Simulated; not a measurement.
# Ba4Br8, PBE: a self-consistent calculation at fixed positions

Program: an electronic-structure code (development build), plane waves with its own PAW datasets. The cell is strained, with displaced atoms. It was generated, and needn't be a real material.

## Input

Lengths are in Å, energies in eV and positions fractional. Keys for the starting density, mixing and convergence are left out.

```yaml
crystal:
  lattice:
    - [8.331924, 0.054191, -0.000211]
    - [0.032479, 4.979349, 0.005759]
    - [-0.000253, 0.011526, 9.988435]
  atoms:
    - { symbol: Ba, position: [0.243648, 0.256938, 0.120431] }
    - { symbol: Ba, position: [0.25513, 0.754262, 0.622935] }
    - { symbol: Ba, position: [0.757213, 0.249582, 0.380048] }
    - { symbol: Ba, position: [0.746136, 0.759751, 0.881775] }
    - { symbol: Br, position: [0.145183, 0.249024, 0.421639] }
    - { symbol: Br, position: [0.373752, 0.751684, 0.930797] }
    - { symbol: Br, position: [0.641031, 0.242767, 0.068108] }
    - { symbol: Br, position: [0.861197, 0.752869, 0.56729] }
    - { symbol: Br, position: [0.029311, 0.260918, 0.83078] }
    - { symbol: Br, position: [0.472297, 0.756254, 0.324496] }
    - { symbol: Br, position: [0.52017, 0.248297, 0.675963] }
    - { symbol: Br, position: [0.967596, 0.758953, 0.163153] }
kpoints:
  mp_grid: { grid: [2, 4, 2], shift: [0.0, 0.5, 0.0] }
magnetization:
  spin_polarized: false
scf:
  occupations: { method: fermi_dirac }
  lower_state_search: "off"
hamiltonian:
  pseudopotentials: { kind: paw }
  xc: pbe
basis:
  ecutwfc: 420
```

## Result

- Free energy: -46090.4136 eV per cell, -3840.8678 eV per atom (its zero depends on the PAW datasets)
- Energy extrapolated to zero smearing: -46090.4136 eV per cell
- Valence electrons: 96
- k-points at the start of the run: 8
- Spin: not polarised

Electrons near each atom are the smooth valence density's integral over a sphere (radii in Å: Ba 1.40, Br 1.40). The spheres may overlap, only waves up to 11 Å⁻¹ are summed, and the values aren't ionic charges.

| Atom | Electrons |
|---|---|
| Ba 1 | 7.31 |
| Ba 2 | 7.30 |
| Ba 3 | 7.31 |
| Ba 4 | 7.32 |
| Br 5 | 6.14 |
| Br 6 | 6.15 |
| Br 7 | 6.14 |
| Br 8 | 6.14 |
| Br 9 | 6.08 |
| Br 10 | 6.08 |
| Br 11 | 6.09 |
| Br 12 | 6.09 |

Long-wave Fourier components of the smooth valence density, as its integral over the cell times exp(-iG·r), in electrons:

| h k l | d, Å | Re | Im |
|---|---|---|---|
| 0 0 1 | 9.988 | 1.02 | -0.21 |
| 1 0 0 | 8.331 | -0.37 | 0.06 |
| 1 0 -1 | 6.398 | -2.84 | 1.52 |
| 1 0 1 | 6.398 | -2.58 | -0.43 |
| 0 0 2 | 4.994 | 3.32 | 0.33 |
| 0 1 0 | 4.979 | 0.92 | 0.00 |
| 0 1 1 | 4.460 | -7.13 | -0.07 |
| 0 1 -1 | 4.452 | 7.04 | 0.30 |
| 1 1 0 | 4.299 | -1.14 | -0.24 |
| 1 0 -2 | 4.284 | 8.84 | 1.28 |
| 1 0 2 | 4.283 | -7.83 | 0.86 |
| 1 -1 0 | 4.250 | 0.31 | 1.64 |
| 2 0 0 | 4.166 | -7.30 | 0.88 |
| 1 1 1 | 3.951 | -4.84 | 0.18 |

This state isn't known to be the ground state.
